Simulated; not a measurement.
# Be4V4, PBE: a self-consistent calculation at fixed positions

Program: an electronic-structure code (development build), plane waves with its own PAW datasets. The cell is disordered. It was generated, and needn't be a real material.

## Input

Lengths are in Å, energies in eV and positions fractional. Keys for the starting density, mixing and convergence are left out.

```yaml
crystal:
  lattice:
    - [5.010991, 0.202667, 0.020196]
    - [0.389127, 4.06777, 0.251994]
    - [0.400124, -1.161456, 4.657398]
  atoms:
    - { symbol: Be, position: [0.165156, 0.316064, 0.071207] }
    - { symbol: Be, position: [0.296157, 0.095753, 0.349067] }
    - { symbol: Be, position: [0.250678, 0.751358, 0.059447] }
    - { symbol: Be, position: [0.007854, 0.504048, 0.438111] }
    - { symbol: V, position: [0.053981, 0.994267, 0.694026] }
    - { symbol: V, position: [0.584213, 0.128908, 0.992639] }
    - { symbol: V, position: [0.840816, 0.577796, 0.909032] }
    - { symbol: V, position: [0.439421, 0.498397, 0.625415] }
kpoints:
  mp_grid: { grid: [4, 5, 4], shift: [0.0, 0.0, 0.0] }
magnetization:
  spin_polarized: false
scf:
  occupations: { method: fermi_dirac }
  lower_state_search: "off"
hamiltonian:
  pseudopotentials: { kind: paw }
  xc: pbe
basis:
  ecutwfc: 420
```

## Result

- Free energy: -12014.3290 eV per cell, -1501.7911 eV per atom (its zero depends on the PAW datasets)
- Energy extrapolated to zero smearing: -12014.2220 eV per cell
- Valence electrons: 60
- k-points at the start of the run: 42
- Spin: not polarised

Electrons near each atom are the smooth valence density's integral over a sphere (radii in Å: Be 1.31, V 1.40). The spheres may overlap, only waves up to 11 Å⁻¹ are summed, and the values aren't ionic charges.

| Atom | Electrons |
|---|---|
| Be 1 | 3.02 |
| Be 2 | 2.82 |
| Be 3 | 2.53 |
| Be 4 | 2.38 |
| V 5 | 12.63 |
| V 6 | 12.49 |
| V 7 | 12.72 |
| V 8 | 12.27 |

Long-wave Fourier components of the smooth valence density, as its integral over the cell times exp(-iG·r), in electrons:

| h k l | d, Å | Re | Im |
|---|---|---|---|
| 1 0 0 | 4.943 | -1.67 | 3.04 |
| 0 0 1 | 4.720 | 8.91 | 21.3 |
| 0 1 0 | 3.986 | -2.54 | -2.81 |
| 1 0 1 | 3.604 | -1.60 | 18.1 |
| 0 1 -1 | 3.368 | 5.48 | -0.59 |
| 1 1 0 | 3.361 | 5.40 | 4.54 |
| 1 0 -1 | 3.250 | -0.51 | 9.14 |
| 1 -1 0 | 2.896 | 5.98 | -10.4 |
| 1 1 -1 | 2.856 | -16.3 | -6.05 |
| 0 1 1 | 2.801 | 0.04 | -4.31 |
| 1 -1 1 | 2.715 | -10.5 | 2.20 |
| 1 1 1 | 2.633 | -12.4 | 11.5 |
| 2 0 0 | 2.471 | 10.6 | 0.58 |
| 0 0 2 | 2.360 | 4.73 | -4.15 |

This state isn't known to be the ground state.
